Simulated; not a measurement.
# Te6Pd4, PBE: a self-consistent calculation at fixed positions

Program: an electronic-structure code (development build), plane waves with its own PAW datasets. The cell is a known structure type with other elements put in, then strained and with its atoms displaced. It was generated, and needn't be a real material.

## Input

Lengths are in Å, energies in eV and positions fractional. Keys for the starting density, mixing and convergence are left out.

```yaml
crystal:
  lattice:
    - [3.789495, -0.079271, -0.001302]
    - [-1.963398, 3.449323, 0.086457]
    - [0.040249, -1.853256, 16.601132]
  atoms:
    - { symbol: Te, position: [0.152178, 0.316067, 0.436177] }
    - { symbol: Te, position: [0.889698, 0.739652, 0.56318] }
    - { symbol: Pd, position: [0.385965, 0.719335, 0.037717] }
    - { symbol: Pd, position: [0.682694, 0.278848, 0.96218] }
    - { symbol: Te, position: [0.067976, 0.073185, 0.124578] }
    - { symbol: Te, position: [0.909183, 0.921974, 0.87525] }
    - { symbol: Pd, position: [0.452518, 0.955468, 0.348803] }
    - { symbol: Pd, position: [0.522086, 0.104093, 0.649146] }
    - { symbol: Te, position: [0.314734, 0.603839, 0.724925] }
    - { symbol: Te, position: [0.770868, 0.526693, 0.287649] }
kpoints:
  mp_grid: { grid: [6, 5, 1], shift: [0.0, 0.0, 0.5] }
magnetization:
  spin_polarized: false
scf:
  occupations: { method: fermi_dirac }
  lower_state_search: "off"
hamiltonian:
  pseudopotentials: { kind: paw }
  xc: pbe
basis:
  ecutwfc: 420
```

## Result

- Free energy: -69769.7289 eV per cell, -6976.9729 eV per atom (its zero depends on the PAW datasets)
- Energy extrapolated to zero smearing: -69769.6479 eV per cell
- Valence electrons: 168
- k-points at the start of the run: 16
- Spin: not polarised

Electrons near each atom are the smooth valence density's integral over a sphere (radii in Å: Te 1.40, Pd 1.40). The spheres may overlap, only waves up to 11 Å⁻¹ are summed, and the values aren't ionic charges.

| Atom | Electrons |
|---|---|
| Te 1 | 14.22 |
| Te 2 | 14.25 |
| Pd 3 | 17.53 |
| Pd 4 | 17.58 |
| Te 5 | 14.08 |
| Te 6 | 14.14 |
| Pd 7 | 17.96 |
| Pd 8 | 17.86 |
| Te 9 | 14.37 |
| Te 10 | 14.45 |

Long-wave Fourier components of the smooth valence density, as its integral over the cell times exp(-iG·r), in electrons:

| h k l | d, Å | Re | Im |
|---|---|---|---|
| 0 0 1 | 16.642 | 0.88 | 0.08 |
| 0 0 2 | 8.321 | 13.2 | 2.09 |
| 0 0 3 | 5.548 | 39.8 | -1.23 |
| 0 0 4 | 4.161 | -14.1 | -3.22 |
| 0 1 0 | 3.396 | 12.8 | 4.88 |
| 0 1 -1 | 3.385 | 7.27 | -0.79 |
| 1 -1 0 | 3.367 | -10.7 | -1.35 |
| 0 0 5 | 3.329 | -13.6 | 3.38 |
| 1 -1 1 | 3.328 | -2.42 | 6.54 |
| 0 1 1 | 3.273 | -0.40 | 1.74 |
| 1 -1 -1 | 3.272 | 6.22 | 10.6 |
| 1 0 0 | 3.252 | -10.1 | 1.44 |
| 0 1 -2 | 3.243 | -4.11 | -2.82 |
| 1 0 -1 | 3.216 | 3.00 | 9.88 |

This state isn't known to be the ground state.
